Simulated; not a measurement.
# C4Cl12F12Si4Hg, a composed functional: a self-consistent calculation at fixed positions

Program: an electronic-structure code (development build), plane waves with its own PAW datasets. The cell is a crystal's, with a point defect. It was generated, and needn't be a real material.

## Input

Lengths are in Å, energies in eV and positions fractional. Keys for the starting density, mixing and convergence are left out.

```yaml
crystal:
  lattice:
    - [5.940215, 4.827794, 0.049232]
    - [5.665797, -4.796131, 6.468729]
    - [6.182241, -4.819262, -6.406697]
  atoms:
    - { symbol: C, position: [0.350165, 0.553463, 0.795629] }
    - { symbol: C, position: [0.362491, 0.057537, 0.290261] }
    - { symbol: C, position: [0.646356, 0.943687, 0.704993] }
    - { symbol: C, position: [0.63277, 0.441489, 0.21675] }
    - { symbol: Cl, position: [0.3034, 0.879444, 0.062733] }
    - { symbol: Cl, position: [0.302216, 0.375514, 0.57057] }
    - { symbol: Cl, position: [0.049759, 0.94411, 0.753338] }
    - { symbol: Cl, position: [0.05044, 0.445504, 0.254416] }
    - { symbol: Cl, position: [0.711128, 0.628889, 0.422557] }
    - { symbol: Cl, position: [0.691792, 0.120601, 0.937447] }
    - { symbol: Cl, position: [0.951752, 0.556196, 0.752125] }
    - { symbol: Cl, position: [0.943741, 0.053748, 0.246836] }
    - { symbol: F, position: [0.377557, 0.672416, 0.694455] }
    - { symbol: F, position: [0.371469, 0.173408, 0.191879] }
    - { symbol: F, position: [0.63288, 0.830028, 0.797972] }
    - { symbol: F, position: [0.631772, 0.325293, 0.304947] }
    - { symbol: Cl, position: [0.176249, 0.766829, 0.406799] }
    - { symbol: Cl, position: [0.173603, 0.264449, 0.906451] }
    - { symbol: Cl, position: [0.82749, 0.728082, 0.090937] }
    - { symbol: Cl, position: [0.833003, 0.227857, 0.59714] }
    - { symbol: Si, position: [0.192106, 0.934405, 0.246451] }
    - { symbol: Si, position: [0.192133, 0.43319, 0.749673] }
    - { symbol: Si, position: [0.808865, 0.562857, 0.244753] }
    - { symbol: Si, position: [0.803456, 0.064842, 0.748955] }
    - { symbol: F, position: [0.513887, 0.993072, 0.306117] }
    - { symbol: F, position: [0.514422, 0.486335, 0.803029] }
    - { symbol: F, position: [0.706631, 0.89731, 0.585625] }
    - { symbol: F, position: [0.707033, 0.400408, 0.087885] }
    - { symbol: F, position: [0.483755, 0.510616, 0.197589] }
    - { symbol: F, position: [0.47894, 0.011316, 0.693497] }
    - { symbol: F, position: [0.29837, 0.604117, 0.919064] }
    - { symbol: F, position: [0.289769, 0.103945, 0.41545] }
    - { symbol: Hg, position: [0.624583, 0.113194, 0.401733] }
kpoints:
  mp_grid: { grid: [3, 2, 2], shift: [0.0, 0.0, 0.5] }
magnetization:
  spin_polarized: false
scf:
  occupations: { method: fermi_dirac, width: 0.1028 }
  lower_state_search: "off"
hamiltonian:
  pseudopotentials: { kind: paw }
  xc: { exchange: { pbe: 0.6, b88: 0.4 }, correlation: lyp }
basis:
  ecutwfc: 420
```

## Result

- Free energy: -40083.6639 eV per cell, -1214.6565 eV per atom (its zero depends on the PAW datasets)
- Energy extrapolated to zero smearing: -40083.6635 eV per cell
- Valence electrons: 220
- k-points at the start of the run: 6
- Spin: not polarised

Electrons near each atom are the smooth valence density's integral over a sphere (radii in Å: C 1.06, Cl 1.28, F 0.96, Si 1.40, Hg 1.40). The spheres may overlap, only waves up to 11 Å⁻¹ are summed, and the values aren't ionic charges.

| Atom | Electrons |
|---|---|
| C 1 | 5.07 |
| C 2 | 5.52 |
| C 3 | 5.46 |
| C 4 | 5.65 |
| Cl 5 | 6.27 |
| Cl 6 | 6.29 |
| Cl 7 | 6.24 |
| Cl 8 | 6.27 |
| Cl 9 | 6.30 |
| Cl 10 | 6.24 |
| Cl 11 | 6.26 |
| Cl 12 | 6.28 |
| F 13 | 6.75 |
| F 14 | 6.80 |
| F 15 | 6.85 |
| F 16 | 6.91 |
| Cl 17 | 6.22 |
| Cl 18 | 6.23 |
| Cl 19 | 6.26 |
| Cl 20 | 6.28 |
| Si 21 | 4.05 |
| Si 22 | 4.26 |
| Si 23 | 4.31 |
| Si 24 | 4.19 |
| F 25 | 7.03 |
| F 26 | 6.84 |
| F 27 | 6.85 |
| F 28 | 6.78 |
| F 29 | 6.92 |
| F 30 | 6.82 |
| F 31 | 6.78 |
| F 32 | 6.79 |
| Hg 33 | 18.90 |

Long-wave Fourier components of the smooth valence density, as the integral over the cell of the density times exp(-iG·r), in electrons:

| h k l | d, Å | Re | Im |
|---|---|---|---|
| 0 0 1 | 9.869 | -15.2 | -11.1 |
| 0 1 0 | 9.639 | 14.9 | -12.6 |
| 1 0 0 | 7.491 | -42.2 | 13.0 |
| 0 1 1 | 7.465 | -47.0 | 2.61 |
| 1 0 1 | 6.448 | 18.0 | -3.26 |
| 0 1 -1 | 6.439 | -0.86 | 16.4 |
| 1 1 0 | 6.287 | -2.38 | 18.4 |
| 1 1 1 | 5.929 | 4.63 | -13.9 |
| 1 -1 0 | 5.602 | -16.9 | 0.87 |
| 1 0 -1 | 5.579 | 1.86 | -17.4 |
| 0 0 2 | 4.934 | -40.0 | 15.3 |
| 1 -1 1 | 4.928 | -32.3 | 8.39 |
| 1 1 -1 | 4.840 | 21.1 | -13.9 |
| 0 2 0 | 4.819 | 31.4 | -17.2 |

This state isn't known to be the ground state.
